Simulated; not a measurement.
# Si4Ru2Pr2, a composed functional +U: a self-consistent calculation at fixed positions

Program: an electronic-structure code (development build), plane waves with its own PAW datasets. The cell matches entry 1533079 of the Crystallography Open Database, at 0.980 times its volume per atom.

## Input

Lengths are in Å, energies in eV and positions fractional. Keys for the starting density, mixing and convergence are left out.

```yaml
crystal:
  lattice:
    - [4.44075858, 0.0, 0.0]
    - [0.0, 4.0285656, 0.0]
    - [-1.74746979, 0.0, 8.02806912]
  atoms:
    - { symbol: Si, position: [0.0336, 0.25, 0.0899] }
    - { symbol: Si, position: [0.9664, 0.75, 0.9101] }
    - { symbol: Ru, position: [0.1179, 0.25, 0.3877] }
    - { symbol: Ru, position: [0.8821, 0.75, 0.6123] }
    - { symbol: Pr, position: [0.4122, 0.25, 0.7988] }
    - { symbol: Pr, position: [0.5878, 0.75, 0.2012] }
    - { symbol: Si, position: [0.6697, 0.25, 0.4926] }
    - { symbol: Si, position: [0.3303, 0.75, 0.5074] }
kpoints:
  mp_grid: { grid: [4, 5, 3], shift: [0.5, 0.5, 0.0] }
magnetization:
  spin_polarized: false
scf:
  occupations: { method: fermi_dirac }
hamiltonian:
  pseudopotentials: { kind: paw }
  xc:
    exchange: { pbe: { weight: 1.0, kappa: 0.846, mu: 0.1398 } }
    correlation: pbe
  hubbard:
    projectors: all-electron-ortho-atomic
    sites: [{ species: Pr, l: f, u: 6.22, j: 0.61 }]
basis:
  ecutwfc: 420
```

## Result

- Free energy: -27830.3708 eV per cell, -3478.7964 eV per atom (its zero depends on the PAW datasets)
- Energy extrapolated to zero smearing: -27830.3194 eV per cell
- Valence electrons: 74
- k-points at the start of the run: 18
- Spin: not polarised

Electrons near each atom are the smooth valence density's integral over a sphere (radii in Å: Si 1.40, Ru 1.40, Pr 1.40). The spheres may overlap, only waves up to 11 Å⁻¹ are summed, and the values aren't ionic charges.

| Atom | Electrons |
|---|---|
| Si 1 | 3.51 |
| Si 2 | 3.51 |
| Ru 3 | 15.59 |
| Ru 4 | 15.59 |
| Pr 5 | 10.43 |
| Pr 6 | 10.43 |
| Si 7 | 4.12 |
| Si 8 | 4.12 |

Eigenvalues of the Hubbard occupation matrices (for one spin):

- Pr 5 4f: 0.01 0.01 0.01 0.01 0.01 0.02 0.98
- Pr 6 4f: 0.01 0.01 0.01 0.01 0.01 0.02 0.98

Long-wave Fourier components of the smooth valence density, as its integral over the cell times exp(-iG·r), in electrons:

| h k l | d, Å | Re | Im |
|---|---|---|---|
| 0 0 1 | 8.028 | -16.8 | 0.00 |
| 1 0 0 | 4.339 | 6.35 | 0.00 |
| 1 0 -1 | 4.210 | -9.53 | 0.00 |
| 0 0 2 | 4.014 | -3.42 | 0.00 |
| 0 1 1 | 3.601 | -3.17 | 0.00 |
| 0 1 -1 | 3.601 | 3.17 | 0.00 |
| 1 0 1 | 3.517 | -14.8 | 0.00 |
| 1 0 -2 | 3.320 | -6.05 | 0.00 |
| 1 1 0 | 2.952 | -17.2 | 0.00 |
| 1 -1 0 | 2.952 | 17.2 | 0.00 |
| 1 1 -1 | 2.911 | 24.5 | 0.00 |
| 1 -1 -1 | 2.911 | -24.5 | 0.00 |
| 0 1 2 | 2.844 | 22.5 | 0.00 |
| 0 1 -2 | 2.844 | -22.5 | 0.00 |

This state isn't known to be the ground state.
